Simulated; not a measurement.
# Cs2MoBr6Na, a composed functional: a self-consistent calculation at fixed positions

Program: an electronic-structure code (development build), plane waves with its own PAW datasets. The cell is disordered. It was generated, and needn't be a real material.

## Input

Lengths are in Å, energies in eV and positions fractional. Keys for the starting density, mixing and convergence are left out.

```yaml
crystal:
  lattice:
    - [5.992878, 0.539883, 1.523377]
    - [-0.649353, 6.749229, -1.125233]
    - [0.719266, 0.099149, 8.84666]
  atoms:
    - { symbol: Cs, position: [0.183692, 0.414568, 0.646978] }
    - { symbol: Cs, position: [0.09414, 0.345675, 0.17167] }
    - { symbol: Mo, position: [0.894796, 0.964311, 0.886364] }
    - { symbol: Br, position: [0.047425, 0.876073, 0.326273] }
    - { symbol: Br, position: [0.737517, 0.782388, 0.610234] }
    - { symbol: Br, position: [0.665265, 0.492883, 0.97725] }
    - { symbol: Br, position: [0.340301, 0.905613, 0.572579] }
    - { symbol: Br, position: [0.660397, 0.935297, 0.237927] }
    - { symbol: Br, position: [0.541929, 0.155009, 0.793483] }
    - { symbol: Na, position: [0.332031, 0.804131, 0.966556] }
kpoints:
  mp_grid: { grid: [3, 3, 2], shift: [0.5, 0.0, 0.0] }
magnetization:
  spin_polarized: false
scf:
  occupations: { method: fermi_dirac }
  lower_state_search: "off"
hamiltonian:
  pseudopotentials: { kind: paw }
  xc:
    exchange: { pbe: { weight: 1.0, kappa: 1.074, mu: 0.27 } }
    correlation: pbe
basis:
  ecutwfc: 420
```

## Result

- Free energy: -34824.3489 eV per cell, -3482.4349 eV per atom (its zero depends on the PAW datasets)
- Energy extrapolated to zero smearing: -34824.1120 eV per cell
- Valence electrons: 83
- k-points at the start of the run: 10
- Spin: not polarised

Electrons near each atom are the smooth valence density's integral over a sphere (radii in Å: Cs 1.40, Mo 1.40, Br 1.40, Na 1.40). The spheres may overlap, only waves up to 11 Å⁻¹ are summed, and the values aren't ionic charges.

| Atom | Electrons |
|---|---|
| Cs 1 | 6.70 |
| Cs 2 | 6.69 |
| Mo 3 | 12.09 |
| Br 4 | 6.05 |
| Br 5 | 6.07 |
| Br 6 | 6.05 |
| Br 7 | 6.02 |
| Br 8 | 5.99 |
| Br 9 | 6.07 |
| Na 10 | 8.19 |

Long-wave Fourier components of the smooth valence density, as its integral over the cell times exp(-iG·r), in electrons:

| h k l | d, Å | Re | Im |
|---|---|---|---|
| 0 0 1 | 8.299 | 11.9 | 11.3 |
| 0 1 0 | 6.785 | 18.0 | 11.8 |
| 1 0 0 | 5.872 | 3.83 | 1.09 |
| 1 0 1 | 5.740 | -2.07 | 0.36 |
| 0 1 -1 | 5.698 | 1.57 | -4.36 |
| 0 1 1 | 4.897 | 1.72 | 2.18 |
| 1 -1 1 | 4.616 | 2.10 | 3.74 |
| 1 1 0 | 4.454 | -0.77 | 4.49 |
| 1 -1 0 | 4.427 | 2.91 | 8.32 |
| 1 0 -1 | 4.200 | 1.64 | 9.75 |
| 1 1 1 | 4.181 | 7.65 | 0.10 |
| 0 0 2 | 4.149 | 1.00 | 2.56 |
| 1 0 2 | 4.058 | -13.5 | 0.17 |
| 0 1 -2 | 3.809 | 1.38 | -3.61 |

This state isn't known to be the ground state.
